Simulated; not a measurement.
# CsO2Cu3, revPBE0: a self-consistent calculation at fixed positions

Program: an electronic-structure code (development build), plane waves with its own PAW datasets. The cell matches entry 1534985 of the Crystallography Open Database, at 1.011 times its volume per atom.

## Input

Lengths are in Å, energies in eV and positions fractional. Keys for the starting density, mixing and convergence are left out.

```yaml
crystal:
  lattice:
    - [2.634326, 4.562782, 0.0]
    - [-2.634326, 4.562782, 0.0]
    - [0.0, 0.0, 5.461333]
  atoms:
    - { symbol: Cs, position: [0.0, 0.0, 0.5], spin: 0.0 }
    - { symbol: O, position: [0.3333, 0.3334, 0.19], spin: 0.0 }
    - { symbol: O, position: [0.6667, 0.6666, 0.81], spin: 0.0 }
    - { symbol: Cu, position: [0.5, 0.0, 0.0], spin: 1.0 }
    - { symbol: Cu, position: [0.5, 0.5, 0.0], spin: 1.0 }
    - { symbol: Cu, position: [0.0, 0.5, 0.0], spin: 1.0 }
kpoints:
  mp_grid: { grid: [2, 2, 2], shift: [0, 0, 0] }
magnetization:
  spin_polarized: true
scf:
  occupations: { method: cold, width: 0.1269 }
hamiltonian:
  pseudopotentials: { kind: paw }
  xc: revpbe0
basis:
  ecutwfc: 420
```

## Result

The hybrid ran on the mesh above. Its free energy and density were then corrected to a 4×4×4 mesh, by adding the change that a revPBE run showed between the two meshes.

- Free energy: -26697.3560 eV per cell, -4449.5593 eV per atom (its zero depends on the PAW datasets)
- Valence electrons: 78
- k-points at the start of the run: 6
- Spin: collinear, with every site's spin moment under 0.01 μB

Electrons near each atom are the smooth valence density's integral over a sphere (radii in Å: Cs 1.40, O 0.95, Cu 1.40). The spheres may overlap, only waves up to 11 Å⁻¹ are summed, and the values aren't ionic charges.

| Atom | Electrons |
|---|---|
| Cs 1 | 6.73 |
| O 2 | 5.72 |
| O 3 | 5.72 |
| Cu 4 | 19.19 |
| Cu 5 | 19.20 |
| Cu 6 | 19.20 |

Long-wave Fourier components of the smooth valence density, as its integral over the cell times exp(-iG·r), in electrons:

| h k l | d, Å | Re | Im |
|---|---|---|---|
| 0 0 1 | 5.461 | 49.9 | 0.00 |
| 0 1 0 | 4.563 | -16.8 | 0.00 |
| 1 0 0 | 4.563 | -16.8 | 0.00 |
| 1 1 0 | 4.563 | -16.8 | 0.00 |
| 0 1 1 | 3.502 | -29.1 | 0.00 |
| 0 1 -1 | 3.502 | -13.3 | 0.00 |
| 1 0 1 | 3.502 | -29.1 | 0.00 |
| 1 0 -1 | 3.502 | -13.3 | 0.00 |
| 1 1 1 | 3.502 | -13.3 | 0.00 |
| 1 1 -1 | 3.502 | -29.1 | 0.00 |
| 0 0 2 | 2.731 | 38.1 | 0.00 |
| 1 2 0 | 2.634 | -3.40 | 0.00 |
| 1 -1 0 | 2.634 | -3.40 | 0.00 |
| 2 1 0 | 2.634 | -3.40 | 0.00 |

This state isn't known to be the ground state.
